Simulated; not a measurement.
# Au2Cs2Cl6, r2SCAN: a self-consistent calculation at fixed positions

Program: an electronic-structure code (development build), plane waves with its own PAW datasets. The cell is a slab in vacuum. It was generated, and needn't be a real material.

## Input

Lengths are in Å, energies in eV and positions fractional. Keys for the starting density, mixing and convergence are left out.

```yaml
crystal:
  lattice:
    - [7.591341, 0.0, 0.0]
    - [3.828225, 6.356773, 0.0]
    - [0.0, 0.0, 14.352097]
  atoms:
    - { symbol: Au, position: [0.198096, 0.158913, 0.246701] }
    - { symbol: Au, position: [0.516165, 0.561524, 0.050695] }
    - { symbol: Cs, position: [0.880777, 0.852254, 0.163211] }
    - { symbol: Cs, position: [0.541398, 0.471741, 0.355918] }
    - { symbol: Cl, position: [0.602874, 0.953251, 0.386817] }
    - { symbol: Cl, position: [0.821499, 0.387573, 0.136225] }
    - { symbol: Cl, position: [0.064587, 0.440792, 0.365034] }
    - { symbol: Cl, position: [0.101248, 0.98212, 0.37312] }
    - { symbol: Cl, position: [0.380575, 0.901582, 0.161145] }
    - { symbol: Cl, position: [0.374475, 0.343358, 0.178286] }
kpoints:
  mp_grid: { grid: [3, 3, 1], shift: [0.5, 0.0, 0.0] }
magnetization:
  spin_polarized: false
scf:
  occupations: { method: fermi_dirac }
  lower_state_search: "off"
hamiltonian:
  pseudopotentials: { kind: paw }
  xc: r2scan
basis:
  ecutwfc: 500
```

## Result

- Free energy: -44208.0375 eV per cell, -4420.8037 eV per atom (its zero depends on the PAW datasets)
- Energy extrapolated to zero smearing: -44207.9721 eV per cell
- Valence electrons: 98
- k-points at the start of the run: 5
- Spin: not polarised

Electrons near each atom are the smooth valence density's integral over a sphere (radii in Å: Au 1.40, Cs 1.40, Cl 1.28). The spheres may overlap, only waves up to 11 Å⁻¹ are summed, and the values aren't ionic charges.

| Atom | Electrons |
|---|---|
| Au 1 | 17.91 |
| Au 2 | 17.67 |
| Cs 3 | 6.67 |
| Cs 4 | 6.68 |
| Cl 5 | 6.09 |
| Cl 6 | 6.22 |
| Cl 7 | 6.14 |
| Cl 8 | 6.10 |
| Cl 9 | 6.47 |
| Cl 10 | 6.16 |

Long-wave Fourier components of the smooth valence density, as the integral over the cell of the density times exp(-iG·r), in electrons:

| h k l | d, Å | Re | Im |
|---|---|---|---|
| 0 0 1 | 14.352 | 13.5 | -69.8 |
| 0 0 2 | 7.176 | -15.8 | -8.31 |
| 1 1 0 | 6.532 | 2.77 | -21.5 |
| 1 0 0 | 6.503 | -13.6 | -13.1 |
| 0 1 0 | 6.357 | -5.80 | -8.88 |
| 1 1 1 | 5.946 | -0.95 | -1.42 |
| 1 1 -1 | 5.946 | 28.6 | -14.5 |
| 1 0 1 | 5.923 | -29.9 | 5.26 |
| 1 0 -1 | 5.923 | 0.10 | 1.40 |
| 0 1 1 | 5.812 | -27.8 | 1.71 |
| 0 1 -1 | 5.812 | -2.47 | 9.52 |
| 1 1 2 | 4.831 | 15.5 | -3.49 |
| 1 1 -2 | 4.831 | 24.6 | 10.8 |
| 1 0 2 | 4.819 | -12.7 | 27.1 |

This state isn't known to be the ground state.
